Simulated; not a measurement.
# EuAl2O6Cl, r2SCAN: a self-consistent calculation at fixed positions

Program: an electronic-structure code (development build), plane waves with its own PAW datasets. The cell is a known structure type with other elements put in, at an estimated volume. It was generated, and needn't be a real material.

## Input

Lengths are in Å, energies in eV and positions fractional. Keys for the starting density, mixing and convergence are left out.

```yaml
crystal:
  lattice:
    - [5.348334, 0.0, 0.0]
    - [-2.674167, 4.631797, 0.0]
    - [0.0, 0.0, 7.505127]
  atoms:
    - { symbol: Eu, position: [0.0, 0.0, 0.0] }
    - { symbol: Al, position: [0.3333, 0.6667, 0.0] }
    - { symbol: Al, position: [0.6667, 0.3333, 0.0] }
    - { symbol: O, position: [0.0, 0.63615, 0.1334] }
    - { symbol: O, position: [0.36385, 0.36385, 0.1334] }
    - { symbol: O, position: [0.63615, 0.0, 0.1334] }
    - { symbol: O, position: [0.36385, 0.0, 0.8666] }
    - { symbol: O, position: [0.63615, 0.63615, 0.8666] }
    - { symbol: O, position: [0.0, 0.36385, 0.8666] }
    - { symbol: Cl, position: [0.0, 0.0, 0.5] }
kpoints:
  mp_grid: { grid: [4, 4, 3], shift: [0.0, 0.0, 0.5] }
magnetization:
  spin_polarized: false
scf:
  occupations: { method: fermi_dirac }
hamiltonian:
  pseudopotentials: { kind: paw }
  xc: r2scan
basis:
  ecutwfc: 500
```

## Result

- Free energy: -14352.0317 eV per cell, -1435.2032 eV per atom (its zero depends on the PAW datasets)
- Energy extrapolated to zero smearing: -14351.8115 eV per cell
- Valence electrons: 66
- k-points at the start of the run: 17
- Spin: not polarised

Electrons near each atom are the smooth valence density's integral over a sphere (radii in Å: Eu 1.40, Al 1.40, O 0.95, Cl 1.28). The spheres may overlap, only waves up to 11 Å⁻¹ are summed, and the values aren't ionic charges.

| Atom | Electrons |
|---|---|
| Eu 1 | 15.08 |
| Al 2 | 3.13 |
| Al 3 | 3.13 |
| O 4 | 5.65 |
| O 5 | 5.65 |
| O 6 | 5.65 |
| O 7 | 5.65 |
| O 8 | 5.65 |
| O 9 | 5.65 |
| Cl 10 | 5.85 |

Long-wave Fourier components of the smooth valence density, as its integral over the cell times exp(-iG·r), in electrons:

| h k l | d, Å | Re | Im |
|---|---|---|---|
| 0 0 1 | 7.505 | 36.1 | 0.00 |
| 1 0 0 | 4.632 | 13.2 | 0.00 |
| 0 1 0 | 4.632 | 13.2 | 0.00 |
| 1 -1 0 | 4.632 | 13.2 | 0.00 |
| 1 0 1 | 3.942 | 3.96 | 0.00 |
| 1 0 -1 | 3.942 | 3.96 | 0.00 |
| 0 1 1 | 3.942 | 3.96 | 0.00 |
| 0 1 -1 | 3.942 | 3.96 | 0.00 |
| 1 -1 1 | 3.942 | 3.96 | 0.00 |
| 1 -1 -1 | 3.942 | 3.96 | 0.00 |
| 0 0 2 | 3.753 | 14.4 | 0.00 |
| 0 1 2 | 2.916 | 12.5 | 0.00 |
| 0 1 -2 | 2.916 | 12.5 | 0.00 |
| 1 0 2 | 2.916 | 12.5 | 0.00 |

This state isn't known to be the ground state.
